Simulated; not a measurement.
# In12Co4, r2SCAN: a self-consistent calculation at fixed positions

Program: an electronic-structure code (development build), plane waves with its own PAW datasets. The cell is strained, with displaced atoms. It was generated, and needn't be a real material.

## Input

Lengths are in Å, energies in eV and positions fractional. Keys for the starting density, mixing and convergence are left out.

```yaml
crystal:
  lattice:
    - [6.843852, 0.005456, -0.001602]
    - [0.005456, 6.886751, 0.002015]
    - [-0.001664, 0.002093, 7.043302]
  atoms:
    - { symbol: In, position: [0.145907, 0.402646, 0.013904] }
    - { symbol: In, position: [0.363, 0.840321, 0.022374] }
    - { symbol: In, position: [0.823003, 0.660958, 0.015965] }
    - { symbol: In, position: [0.641964, 0.159497, 0.98629] }
    - { symbol: In, position: [0.377417, 0.867098, 0.502118] }
    - { symbol: In, position: [0.116754, 0.343353, 0.488612] }
    - { symbol: In, position: [0.656732, 0.157859, 0.468629] }
    - { symbol: In, position: [0.838887, 0.638543, 0.504799] }
    - { symbol: In, position: [0.926526, 0.009878, 0.282114] }
    - { symbol: In, position: [0.990782, 0.014879, 0.745529] }
    - { symbol: In, position: [0.493543, 0.522588, 0.757792] }
    - { symbol: In, position: [0.497621, 0.500911, 0.241645] }
    - { symbol: Co, position: [0.348195, 0.170489, 0.216791] }
    - { symbol: Co, position: [0.127179, 0.671314, 0.741741] }
    - { symbol: Co, position: [0.662339, 0.847116, 0.235146] }
    - { symbol: Co, position: [0.847333, 0.361451, 0.766966] }
kpoints:
  mp_grid: { grid: [3, 3, 3], shift: [0.5, 0.5, 0.0] }
magnetization:
  spin_polarized: false
scf:
  occupations: { method: fermi_dirac }
  lower_state_search: "off"
hamiltonian:
  pseudopotentials: { kind: paw }
  xc: r2scan
basis:
  ecutwfc: 500
```

## Result

- Free energy: -87864.8564 eV per cell, -5491.5535 eV per atom (its zero depends on the PAW datasets)
- Energy extrapolated to zero smearing: -87864.7551 eV per cell
- Valence electrons: 224
- k-points at the start of the run: 14
- Spin: not polarised

Electrons near each atom are the smooth valence density's integral over a sphere (radii in Å: In 1.40, Co 1.39). The spheres may overlap, only waves up to 11 Å⁻¹ are summed, and the values aren't ionic charges.

| Atom | Electrons |
|---|---|
| In 1 | 11.57 |
| In 2 | 11.56 |
| In 3 | 11.64 |
| In 4 | 11.59 |
| In 5 | 11.46 |
| In 6 | 11.48 |
| In 7 | 11.64 |
| In 8 | 11.59 |
| In 9 | 11.85 |
| In 10 | 11.53 |
| In 11 | 11.52 |
| In 12 | 11.61 |
| Co 13 | 16.69 |
| Co 14 | 16.63 |
| Co 15 | 17.32 |
| Co 16 | 16.76 |

Long-wave Fourier components of the smooth valence density, as its integral over the cell times exp(-iG·r), in electrons:

| h k l | d, Å | Re | Im |
|---|---|---|---|
| 0 0 1 | 7.043 | 4.26 | -4.84 |
| 0 1 0 | 6.887 | -3.91 | 2.07 |
| 1 0 0 | 6.844 | -1.07 | 12.4 |
| 0 1 1 | 4.926 | -8.50 | -31.2 |
| 0 1 -1 | 4.923 | -0.87 | 33.1 |
| 1 0 -1 | 4.910 | -10.7 | -39.2 |
| 1 0 1 | 4.907 | -4.86 | 34.7 |
| 1 1 0 | 4.858 | -11.0 | 2.30 |
| 1 -1 0 | 4.851 | -8.79 | 6.33 |
| 1 1 1 | 3.999 | 4.02 | 42.1 |
| 1 1 -1 | 3.999 | -10.7 | -34.4 |
| 1 -1 -1 | 3.996 | -8.10 | 35.5 |
| 1 -1 1 | 3.994 | 9.03 | -38.4 |
| 0 0 2 | 3.522 | -19.2 | -4.12 |

This state isn't known to be the ground state.
